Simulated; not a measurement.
# CeAs, PBE: a self-consistent calculation at fixed positions

Program: an electronic-structure code (development build), plane waves with its own PAW datasets. The cell is a known structure type with other elements put in, then strained and with its atoms displaced. It was generated, and needn't be a real material.

## Input

Lengths are in Å, energies in eV and positions fractional. Keys for the starting density, mixing and convergence are left out.

```yaml
crystal:
  lattice:
    - [-0.083191, 2.98577, 2.871179]
    - [3.061231, -0.152596, 2.940585]
    - [3.097221, 3.091165, -0.188586]
  atoms:
    - { symbol: Ce, position: [0.010708, 0.003371, 0.006675] }
    - { symbol: As, position: [0.484155, 0.496033, 0.488429] }
kpoints:
  mp_grid: { grid: [5, 5, 5], shift: [0.0, 0.0, 0.5] }
magnetization:
  spin_polarized: false
scf:
  occupations: { method: fermi_dirac }
  lower_state_search: "off"
hamiltonian:
  pseudopotentials: { kind: paw }
  xc: pbe
basis:
  ecutwfc: 420
```

## Result

- Free energy: -11434.4588 eV per cell, -5717.2294 eV per atom (its zero depends on the PAW datasets)
- Energy extrapolated to zero smearing: -11434.3336 eV per cell
- Valence electrons: 27
- k-points at the start of the run: 63
- Spin: not polarised

Electrons near each atom are the smooth valence density's integral over a sphere (radii in Å: Ce 1.40, As 1.40). The spheres may overlap, only waves up to 11 Å⁻¹ are summed, and the values aren't ionic charges.

| Atom | Electrons |
|---|---|
| Ce 1 | 9.26 |
| As 2 | 14.14 |

Long-wave Fourier components of the smooth valence density, as its integral over the cell times exp(-iG·r), in electrons:

| h k l | d, Å | Re | Im |
|---|---|---|---|
| 0 0 1 | 3.682 | -5.32 | -1.09 |
| 0 1 0 | 3.622 | -5.36 | -0.41 |
| 1 0 0 | 3.512 | -5.35 | -1.50 |
| 1 1 1 | 3.387 | -5.25 | -2.87 |
| 0 1 1 | 3.119 | 15.1 | 0.71 |
| 1 0 1 | 3.106 | 15.0 | 1.26 |
| 1 1 0 | 2.990 | 14.4 | 0.86 |
| 0 1 -1 | 2.252 | 10.3 | -0.33 |
| 1 -1 0 | 2.220 | 10.2 | 0.48 |
| 1 0 -1 | 2.203 | 10.0 | 0.16 |
| 1 1 2 | 2.182 | 9.62 | 1.70 |
| 1 2 1 | 2.117 | 9.26 | 1.36 |
| 2 1 1 | 2.068 | 8.78 | 1.80 |
| 1 -1 1 | 1.915 | -5.39 | -1.09 |

This state isn't known to be the ground state.
